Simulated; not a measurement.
# Pr2Co2C, PBE: a self-consistent calculation at fixed positions

Program: an electronic-structure code (development build), plane waves with its own PAW datasets. The cell is a crystal's, with a point defect. It was generated, and needn't be a real material.

## Input

Lengths are in Å, energies in eV and positions fractional. Keys for the starting density, mixing and convergence are left out.

```yaml
crystal:
  lattice:
    - [-1.989601, 3.001404, 4.404597]
    - [4.11097, 0.099008, -0.006941]
    - [2.136236, 3.028577, -4.354926]
  atoms:
    - { symbol: Pr, position: [0.203357, 0.740212, 0.803935] }
    - { symbol: Pr, position: [0.800588, 0.344165, 0.136308] }
    - { symbol: Co, position: [0.298732, 0.973418, 0.294725] }
    - { symbol: Co, position: [0.737655, 0.066685, 0.704273] }
    - { symbol: C, position: [0.026628, 0.973341, 0.995758] }
kpoints:
  mp_grid: { grid: [4, 5, 4], shift: [0.0, 0.5, 0.0] }
magnetization:
  spin_polarized: false
scf:
  occupations: { method: fermi_dirac }
  lower_state_search: "off"
hamiltonian:
  pseudopotentials: { kind: paw }
  xc: pbe
basis:
  ecutwfc: 420
```

## Result

- Free energy: -24370.2548 eV per cell, -4874.0510 eV per atom (its zero depends on the PAW datasets)
- Energy extrapolated to zero smearing: -24369.8028 eV per cell
- Valence electrons: 64
- k-points at the start of the run: 42
- Spin: not polarised

Electrons near each atom are the smooth valence density's integral over a sphere (radii in Å: Pr 1.40, Co 1.39, C 1.06). The spheres may overlap, only waves up to 11 Å⁻¹ are summed, and the values aren't ionic charges.

| Atom | Electrons |
|---|---|
| Pr 1 | 10.51 |
| Pr 2 | 10.48 |
| Co 3 | 16.92 |
| Co 4 | 16.89 |
| C 5 | 4.11 |

Long-wave Fourier components of the smooth valence density, as its integral over the cell times exp(-iG·r), in electrons:

| h k l | d, Å | Re | Im |
|---|---|---|---|
| 1 0 0 | 5.001 | 3.11 | 0.03 |
| 0 0 1 | 4.924 | 3.88 | 1.79 |
| 1 0 -1 | 4.376 | 21.2 | -1.79 |
| 1 -1 -1 | 3.724 | 22.8 | -1.25 |
| 0 1 0 | 3.712 | 24.6 | -1.60 |
| 0 1 1 | 3.473 | -10.2 | 1.56 |
| 1 -1 0 | 3.320 | -22.2 | -4.23 |
| 1 0 1 | 3.012 | -9.09 | 4.10 |
| 1 1 0 | 2.728 | 12.0 | -2.70 |
| 1 -1 -2 | 2.712 | 4.92 | -1.44 |
| 2 -1 -1 | 2.661 | -0.66 | 0.19 |
| 2 0 -1 | 2.643 | -8.48 | 1.55 |
| 0 1 -1 | 2.629 | -5.04 | -0.72 |
| 1 0 -2 | 2.609 | -14.5 | 3.89 |

This state isn't known to be the ground state.
